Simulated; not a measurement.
# SnCs2I5, a composed functional: a self-consistent calculation at fixed positions

Program: an electronic-structure code (development build), plane waves with its own PAW datasets. The cell is a crystal's, with a point defect. It was generated, and needn't be a real material.

## Input

Lengths are in Å, energies in eV and positions fractional. Keys for the starting density, mixing and convergence are left out.

```yaml
crystal:
  lattice:
    - [0.144291, 5.99822, 5.912695]
    - [5.643276, 0.098958, 5.958027]
    - [5.563415, 5.963691, 0.17882]
  atoms:
    - { symbol: Sn, position: [0.068001, 0.976965, 0.971901] }
    - { symbol: Cs, position: [0.262611, 0.225884, 0.212301] }
    - { symbol: Cs, position: [0.774793, 0.747929, 0.743219] }
    - { symbol: I, position: [0.773832, 0.309053, 0.200327] }
    - { symbol: I, position: [0.168329, 0.78234, 0.254001] }
    - { symbol: I, position: [0.228538, 0.752461, 0.770282] }
    - { symbol: I, position: [0.73803, 0.278557, 0.717315] }
    - { symbol: I, position: [0.269186, 0.212455, 0.770752] }
kpoints:
  mp_grid: { grid: [3, 3, 3], shift: [0.0, 0.5, 0.0] }
magnetization:
  spin_polarized: false
scf:
  occupations: { method: fermi_dirac, width: 0.1323 }
  lower_state_search: "off"
hamiltonian:
  pseudopotentials: { kind: paw }
  xc:
    exchange: { pbe: { weight: 1.0, kappa: 0.525, mu: 0.1447 } }
    correlation: pbesol
basis:
  ecutwfc: 420
```

## Result

- Free energy: -54419.1617 eV per cell, -6802.3952 eV per atom (its zero depends on the PAW datasets)
- Energy extrapolated to zero smearing: -54419.0929 eV per cell
- Valence electrons: 117
- k-points at the start of the run: 14
- Spin: not polarised

Electrons near each atom are the smooth valence density's integral over a sphere (radii in Å: Sn 1.40, Cs 1.40, I 1.40). The spheres may overlap, only waves up to 11 Å⁻¹ are summed, and the values aren't ionic charges.

| Atom | Electrons |
|---|---|
| Sn 1 | 12.70 |
| Cs 2 | 6.67 |
| Cs 3 | 6.68 |
| I 4 | 15.09 |
| I 5 | 15.30 |
| I 6 | 15.25 |
| I 7 | 15.07 |
| I 8 | 15.18 |

Long-wave Fourier components of the smooth valence density, as its integral over the cell times exp(-iG·r), in electrons:

| h k l | d, Å | Re | Im |
|---|---|---|---|
| 1 1 1 | 6.816 | 8.78 | -15.9 |
| 0 1 0 | 6.668 | 11.5 | -12.3 |
| 1 0 0 | 6.585 | 20.3 | -17.8 |
| 0 0 1 | 6.539 | 18.3 | 17.6 |
| 1 0 1 | 5.930 | 14.8 | -15.3 |
| 1 1 0 | 5.841 | 39.8 | -7.17 |
| 0 1 1 | 5.528 | 13.0 | 2.51 |
| 2 1 1 | 4.209 | 8.77 | -17.9 |
| 0 1 -1 | 4.116 | 6.03 | -5.10 |
| 1 2 1 | 4.096 | 8.75 | 6.59 |
| 1 1 2 | 4.065 | -17.9 | -5.52 |
| 1 -1 0 | 4.022 | -16.8 | -27.6 |
| 1 0 -1 | 3.939 | 4.52 | -1.02 |
| 2 1 2 | 3.594 | 4.01 | -16.5 |

This state isn't known to be the ground state.
